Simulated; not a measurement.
# Ca2Ti2O6, r2SCAN +U: a self-consistent calculation at fixed positions

Program: an electronic-structure code (development build), plane waves with its own PAW datasets. The cell matches entry 1567490 of the Crystallography Open Database, at 0.970 times its volume per atom.

## Input

Lengths are in Å, energies in eV and positions fractional. Keys for the starting density, mixing and convergence are left out.

```yaml
crystal:
  lattice:
    - [3.85699825, 3.85699825, 0.0]
    - [3.85699825, -3.85699825, 0.0]
    - [0.0, 0.0, 3.85699825]
  atoms:
    - { symbol: Ca, position: [0.0, 0.0, 0.0] }
    - { symbol: Ca, position: [0.5, 0.5, 0.0] }
    - { symbol: Ti, position: [0.0, 0.5, 0.5] }
    - { symbol: Ti, position: [0.5, 0.0, 0.5] }
    - { symbol: O, position: [0.25, 0.75, 0.5] }
    - { symbol: O, position: [0.75, 0.25, 0.5] }
    - { symbol: O, position: [0.25, 0.25, 0.5] }
    - { symbol: O, position: [0.75, 0.75, 0.5] }
    - { symbol: O, position: [0.0, 0.5, 0.0] }
    - { symbol: O, position: [0.5, 0.0, 0.0] }
kpoints:
  mp_grid: { grid: [4, 4, 5], shift: [0.0, 0.0, 0.0] }
magnetization:
  spin_polarized: false
scf:
  occupations: { method: fermi_dirac }
hamiltonian:
  pseudopotentials: { kind: paw }
  xc: r2scan
  hubbard:
    projectors: all-electron-ortho-atomic
    sites: [{ species: Ti, l: d, u_eff: 1.91 }]
basis:
  ecutwfc: 500
```

## Result

- Free energy: -12078.5246 eV per cell, -1207.8525 eV per atom (its zero depends on the PAW datasets)
- Energy extrapolated to zero smearing: -12078.5246 eV per cell
- Valence electrons: 80
- k-points at the start of the run: 18
- Spin: not polarised

Electrons near each atom are the smooth valence density's integral over a sphere (radii in Å: Ca 1.40, Ti 1.40, O 0.95). The spheres may overlap, only waves up to 11 Å⁻¹ are summed, and the values aren't ionic charges.

| Atom | Electrons |
|---|---|
| Ca 1 | 8.33 |
| Ca 2 | 8.33 |
| Ti 3 | 12.19 |
| Ti 4 | 12.19 |
| O 5 | 5.80 |
| O 6 | 5.80 |
| O 7 | 5.80 |
| O 8 | 5.80 |
| O 9 | 5.80 |
| O 10 | 5.80 |

Eigenvalues of the Hubbard occupation matrices (for one spin):

- Ti 3 3d: 0.18 0.18 0.18 0.29 0.29
- Ti 4 3d: 0.18 0.18 0.18 0.29 0.29

Long-wave Fourier components of the smooth valence density, as its integral over the cell times exp(-iG·r), in electrons:

| h k l | d, Å | Re | Im |
|---|---|---|---|
| 1 1 0 | 3.857 | -13.8 | 0.00 |
| 0 0 1 | 3.857 | -13.8 | 0.00 |
| 1 -1 0 | 3.857 | -13.8 | 0.00 |
| 1 1 1 | 2.727 | 14.8 | 0.00 |
| 1 1 -1 | 2.727 | 14.8 | 0.00 |
| 2 0 0 | 2.727 | 14.8 | 0.00 |
| 0 2 0 | 2.727 | 14.8 | 0.00 |
| 1 -1 1 | 2.727 | 14.8 | 0.00 |
| 1 -1 -1 | 2.727 | 14.8 | 0.00 |
| 0 2 1 | 2.227 | 18.6 | 0.00 |
| 0 2 -1 | 2.227 | 18.6 | 0.00 |
| 2 0 1 | 2.227 | 18.6 | 0.00 |
| 2 0 -1 | 2.227 | 18.6 | 0.00 |
| 2 2 0 | 1.929 | 33.2 | 0.00 |

This state isn't known to be the ground state.
